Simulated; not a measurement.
# Ni10Sm2, PBE: a self-consistent calculation at fixed positions

Program: an electronic-structure code (development build), plane waves with its own PAW datasets. The cell matches entry 1522669 of the Crystallography Open Database, at 1.025 times its volume per atom.

## Input

Lengths are in Å, energies in eV and positions fractional. Keys for the starting density, mixing and convergence are left out.

```yaml
crystal:
  lattice:
    - [9.92502213, 0.0, 0.0]
    - [-2.48125553, 4.29766363, 0.0]
    - [0.0, 0.0, 3.99259322]
  atoms:
    - { symbol: Ni, position: [0.16665, 0.6667, 0.0], spin: 2.0 }
    - { symbol: Ni, position: [0.66665, 0.6667, 0.0], spin: 2.0 }
    - { symbol: Ni, position: [0.3333, 0.3333, 0.0], spin: 2.0 }
    - { symbol: Ni, position: [0.8333, 0.3333, 0.0], spin: 2.0 }
    - { symbol: Sm, position: [0.0, 0.0, 0.0], spin: 5.0 }
    - { symbol: Sm, position: [0.5, 0.0, 0.0], spin: 5.0 }
    - { symbol: Ni, position: [0.25, 0.0, 0.5], spin: 2.0 }
    - { symbol: Ni, position: [0.75, 0.0, 0.5], spin: 2.0 }
    - { symbol: Ni, position: [0.25, 0.5, 0.5], spin: 2.0 }
    - { symbol: Ni, position: [0.75, 0.5, 0.5], spin: 2.0 }
    - { symbol: Ni, position: [0.0, 0.5, 0.5], spin: 2.0 }
    - { symbol: Ni, position: [0.5, 0.5, 0.5], spin: 2.0 }
kpoints:
  mp_grid: { grid: [2, 4, 5], shift: [0.0, 0.0, 0.0] }
magnetization:
  spin_polarized: true
scf:
  occupations: { method: fermi_dirac }
hamiltonian:
  pseudopotentials: { kind: paw }
  xc: pbe
basis:
  ecutwfc: 420
```

## Result

- Free energy: -74889.0909 eV per cell, -6240.7576 eV per atom (its zero depends on the PAW datasets)
- Energy extrapolated to zero smearing: -74888.6724 eV per cell
- Valence electrons: 212
- k-points at the start of the run: 22 (the crystal's symmetry wasn't imposed)
- Spin: collinear

Electrons near each atom are the smooth valence density's integral over a sphere (radii in Å: Ni 1.38, Sm 1.40). The spheres may overlap, only waves up to 11 Å⁻¹ are summed, and the values aren't ionic charges. The spin moments are the program's own, from other spheres that don't overlap.

| Atom | Electrons | Spin moment, μB |
|---|---|---|
| Ni 1 | 17.82 | -0.47 |
| Ni 2 | 17.82 | -0.47 |
| Ni 3 | 17.82 | -0.47 |
| Ni 4 | 17.82 | -0.47 |
| Sm 5 | 13.79 | 5.39 |
| Sm 6 | 13.79 | 5.39 |
| Ni 7 | 17.80 | -0.49 |
| Ni 8 | 17.80 | -0.49 |
| Ni 9 | 17.80 | -0.49 |
| Ni 10 | 17.80 | -0.49 |
| Ni 11 | 17.80 | -0.49 |
| Ni 12 | 17.80 | -0.49 |

Long-wave Fourier components of the smooth valence density, as its integral over the cell times exp(-iG·r), in electrons:

| h k l | d, Å | Re | Im |
|---|---|---|---|
| 0 1 0 | 4.298 | -39.3 | 0.00 |
| 2 0 0 | 4.298 | -39.3 | -0.01 |
| 2 -1 0 | 4.298 | -39.3 | -0.01 |
| 0 0 1 | 3.993 | -8.42 | 0.00 |
| 0 1 1 | 2.925 | 17.0 | 0.00 |
| 0 1 -1 | 2.925 | 17.0 | 0.00 |
| 2 0 1 | 2.925 | 17.0 | -0.01 |
| 2 0 -1 | 2.925 | 17.0 | -0.01 |
| 2 -1 1 | 2.925 | 17.0 | -0.01 |
| 2 -1 -1 | 2.925 | 17.0 | -0.01 |
| 2 1 0 | 2.481 | 38.4 | 0.02 |
| 2 -2 0 | 2.481 | 38.4 | 0.02 |
| 4 -1 0 | 2.481 | 38.4 | 0.03 |
| 0 2 0 | 2.149 | 55.6 | 0.00 |

This state isn't known to be the ground state. An open f shell has many self-consistent states, and a run often ends in a higher one.
